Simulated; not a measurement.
# Ca2H2Br2, PBEsol: a self-consistent calculation at fixed positions

Program: an electronic-structure code (development build), plane waves with its own PAW datasets. The cell is a slab in vacuum. It was generated, and needn't be a real material.

## Input

Lengths are in Å, energies in eV and positions fractional. Keys for the starting density, mixing and convergence are left out.

```yaml
crystal:
  lattice:
    - [3.834272, 0.0, 0.0]
    - [-0.120578, -3.832473, 0.0]
    - [0.0, 0.0, 18.505559]
  atoms:
    - { symbol: Ca, position: [0.691944, 0.960318, 0.385446] }
    - { symbol: Ca, position: [0.130005, 0.371546, 0.266552] }
    - { symbol: H, position: [0.143366, 0.982603, 0.334945] }
    - { symbol: H, position: [0.687354, 0.469094, 0.326916] }
    - { symbol: Br, position: [0.573972, 0.93797, 0.170392] }
    - { symbol: Br, position: [0.034839, 0.486185, 0.047075] }
kpoints:
  mp_grid: { grid: [5, 5, 1], shift: [0.5, 0.5, 0.0] }
magnetization:
  spin_polarized: false
scf:
  occupations: { method: gaussian, width: 0.1641 }
  lower_state_search: "off"
hamiltonian:
  pseudopotentials: { kind: paw }
  xc: pbesol
basis:
  ecutwfc: 420
```

## Result

- Free energy: -9094.2633 eV per cell, -1515.7106 eV per atom (its zero depends on the PAW datasets)
- Energy extrapolated to zero smearing: -9094.2024 eV per cell
- Valence electrons: 36
- k-points at the start of the run: 13
- Spin: not polarised

Electrons near each atom are the smooth valence density's integral over a sphere (radii in Å: Ca 1.40, H 0.66, Br 1.40). The spheres may overlap, only waves up to 11 Å⁻¹ are summed, and the values aren't ionic charges.

| Atom | Electrons |
|---|---|
| Ca 1 | 8.51 |
| Ca 2 | 8.50 |
| H 3 | 0.71 |
| H 4 | 0.68 |
| Br 5 | 5.97 |
| Br 6 | 5.78 |

Long-wave Fourier components of the smooth valence density, as the integral over the cell of the density times exp(-iG·r), in electrons:

| h k l | d, Å | Re | Im |
|---|---|---|---|
| 0 0 1 | 18.506 | 0.65 | -25.9 |
| 0 0 2 | 9.253 | -6.97 | 3.68 |
| 0 0 3 | 6.168 | 7.10 | -2.84 |
| 0 0 4 | 4.626 | -1.50 | -2.81 |
| 0 1 0 | 3.833 | 1.56 | -2.10 |
| 1 0 0 | 3.832 | 2.72 | 2.36 |
| 0 1 1 | 3.753 | -8.82 | -2.05 |
| 0 1 -1 | 3.753 | -3.77 | 1.50 |
| 1 0 1 | 3.753 | 3.83 | -5.14 |
| 1 0 -1 | 3.753 | 2.41 | -2.96 |
| 0 0 5 | 3.701 | 4.43 | -1.87 |
| 0 1 2 | 3.541 | 0.63 | 8.08 |
| 0 1 -2 | 3.541 | -0.31 | -0.71 |
| 1 0 2 | 3.541 | -3.80 | 3.18 |

This state isn't known to be the ground state.
